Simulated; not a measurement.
# SnSrLi2Se4, r2SCAN: a self-consistent calculation at fixed positions

Program: an electronic-structure code (development build), plane waves with its own PAW datasets. The cell is a known structure type with other elements put in, then strained and with its atoms displaced. It was generated, and needn't be a real material.

## Input

Lengths are in Å, energies in eV and positions fractional. Keys for the starting density, mixing and convergence are left out.

```yaml
crystal:
  lattice:
    - [-3.50752, 3.470887, 4.160147]
    - [3.501161, -3.526737, 4.201768]
    - [3.533403, 3.55262, -4.207116]
  atoms:
    - { symbol: Sn, position: [0.979909, 0.0094, 0.986245] }
    - { symbol: Sr, position: [0.493302, 0.498613, 0.012533] }
    - { symbol: Li, position: [0.268314, 0.771485, 0.497344] }
    - { symbol: Li, position: [0.785033, 0.260672, 0.518771] }
    - { symbol: Se, position: [0.05484, 0.026707, 0.409981] }
    - { symbol: Se, position: [0.92306, 0.384551, 0.974234] }
    - { symbol: Se, position: [0.612741, 0.627463, 0.568699] }
    - { symbol: Se, position: [0.354029, 0.996752, 0.029936] }
kpoints:
  mp_grid: { grid: [4, 4, 4], shift: [0.0, 0.5, 0.0] }
magnetization:
  spin_polarized: false
scf:
  occupations: { method: gaussian, width: 0.0131 }
  lower_state_search: "off"
hamiltonian:
  pseudopotentials: { kind: paw }
  xc: r2scan
basis:
  ecutwfc: 500
```

## Result

- Free energy: -31926.4691 eV per cell, -3990.8086 eV per atom (its zero depends on the PAW datasets)
- Energy extrapolated to zero smearing: -31926.4691 eV per cell
- Valence electrons: 94
- k-points at the start of the run: 32
- Spin: not polarised

Electrons near each atom are the smooth valence density's integral over a sphere (radii in Å: Sn 1.40, Sr 1.40, Li 1.40, Se 1.40). The spheres may overlap, only waves up to 11 Å⁻¹ are summed, and the values aren't ionic charges.

| Atom | Electrons |
|---|---|
| Sn 1 | 12.41 |
| Sr 2 | 7.95 |
| Li 3 | 2.69 |
| Li 4 | 2.68 |
| Se 5 | 15.13 |
| Se 6 | 15.13 |
| Se 7 | 15.15 |
| Se 8 | 15.22 |

Long-wave Fourier components of the smooth valence density, as its integral over the cell times exp(-iG·r), in electrons:

| h k l | d, Å | Re | Im |
|---|---|---|---|
| 0 1 -1 | 5.413 | 7.93 | -2.55 |
| 1 0 -1 | 5.387 | 16.1 | -1.30 |
| 0 1 0 | 5.379 | 11.8 | -2.07 |
| 1 0 0 | 5.343 | 10.6 | 0.85 |
| 0 0 1 | 4.988 | 16.3 | -1.35 |
| 1 -1 0 | 4.952 | 18.5 | -6.09 |
| 1 1 -1 | 4.181 | -12.3 | 1.44 |
| 1 -1 -1 | 3.517 | -17.6 | -2.37 |
| 1 -1 1 | 3.511 | -25.6 | -5.74 |
| 1 1 -2 | 3.221 | 15.3 | -38.8 |
| 0 2 -1 | 3.208 | 19.8 | 31.3 |
| 1 1 0 | 3.188 | 16.9 | -37.0 |
| 2 0 -1 | 3.181 | 9.92 | 39.8 |
| 0 1 -2 | 2.961 | -3.91 | -13.9 |

This state isn't known to be the ground state.
